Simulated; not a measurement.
# PbTiO3, PBE: a self-consistent calculation at fixed positions

Program: an electronic-structure code (development build), plane waves with its own PAW datasets. The cell is strained, with displaced atoms. It was generated, and needn't be a real material.

## Input

Lengths are in Å, energies in eV and positions fractional. Keys for the starting density, mixing and convergence are left out.

```yaml
crystal:
  lattice:
    - [3.889499, 0.005283, 0.012397]
    - [0.005283, 3.882471, -0.012833]
    - [0.012397, -0.012833, 3.862104]
  atoms:
    - { symbol: Pb, position: [0.969016, 0.007726, 0.974974] }
    - { symbol: Ti, position: [0.463808, 0.487239, 0.485662] }
    - { symbol: O, position: [0.979298, 0.458178, 0.530408] }
    - { symbol: O, position: [0.50853, 0.038937, 0.520029] }
    - { symbol: O, position: [0.461259, 0.462521, 0.982066] }
kpoints:
  mp_grid: { grid: [5, 5, 5], shift: [0.5, 0.0, 0.0] }
magnetization:
  spin_polarized: false
scf:
  occupations: { method: fermi_dirac }
  lower_state_search: "off"
hamiltonian:
  pseudopotentials: { kind: paw }
  xc: pbe
basis:
  ecutwfc: 420
```

## Result

- Free energy: -16111.5245 eV per cell, -3222.3049 eV per atom (its zero depends on the PAW datasets)
- Energy extrapolated to zero smearing: -16111.5245 eV per cell
- Valence electrons: 44
- k-points at the start of the run: 63
- Spin: not polarised

Electrons near each atom are the smooth valence density's integral over a sphere (radii in Å: Pb 1.40, Ti 1.40, O 0.95). The spheres may overlap, only waves up to 11 Å⁻¹ are summed, and the values aren't ionic charges.

| Atom | Electrons |
|---|---|
| Pb 1 | 11.86 |
| Ti 2 | 12.39 |
| O 3 | 5.74 |
| O 4 | 5.77 |
| O 5 | 5.74 |

Long-wave Fourier components of the smooth valence density, as the integral over the cell of the density times exp(-iG·r), in electrons:

| h k l | d, Å | Re | Im |
|---|---|---|---|
| 1 0 0 | 3.889 | -4.19 | -0.44 |
| 0 1 0 | 3.882 | -4.21 | -4.90 |
| 0 0 1 | 3.862 | -4.32 | 2.84 |
| 1 1 0 | 2.752 | 8.88 | 4.66 |
| 1 0 1 | 2.749 | 8.69 | 2.43 |
| 0 1 -1 | 2.747 | 8.73 | 0.48 |
| 1 -1 0 | 2.744 | 9.07 | 2.35 |
| 1 0 -1 | 2.732 | 9.33 | -0.40 |
| 0 1 1 | 2.729 | 9.54 | 2.28 |
| 1 -1 1 | 2.247 | 9.82 | 0.26 |
| 1 1 -1 | 2.241 | 9.52 | 1.34 |
| 1 1 1 | 2.241 | 9.48 | 0.60 |
| 1 -1 -1 | 2.227 | 9.96 | 1.07 |
| 2 0 0 | 1.945 | 16.3 | 5.37 |

This state isn't known to be the ground state.
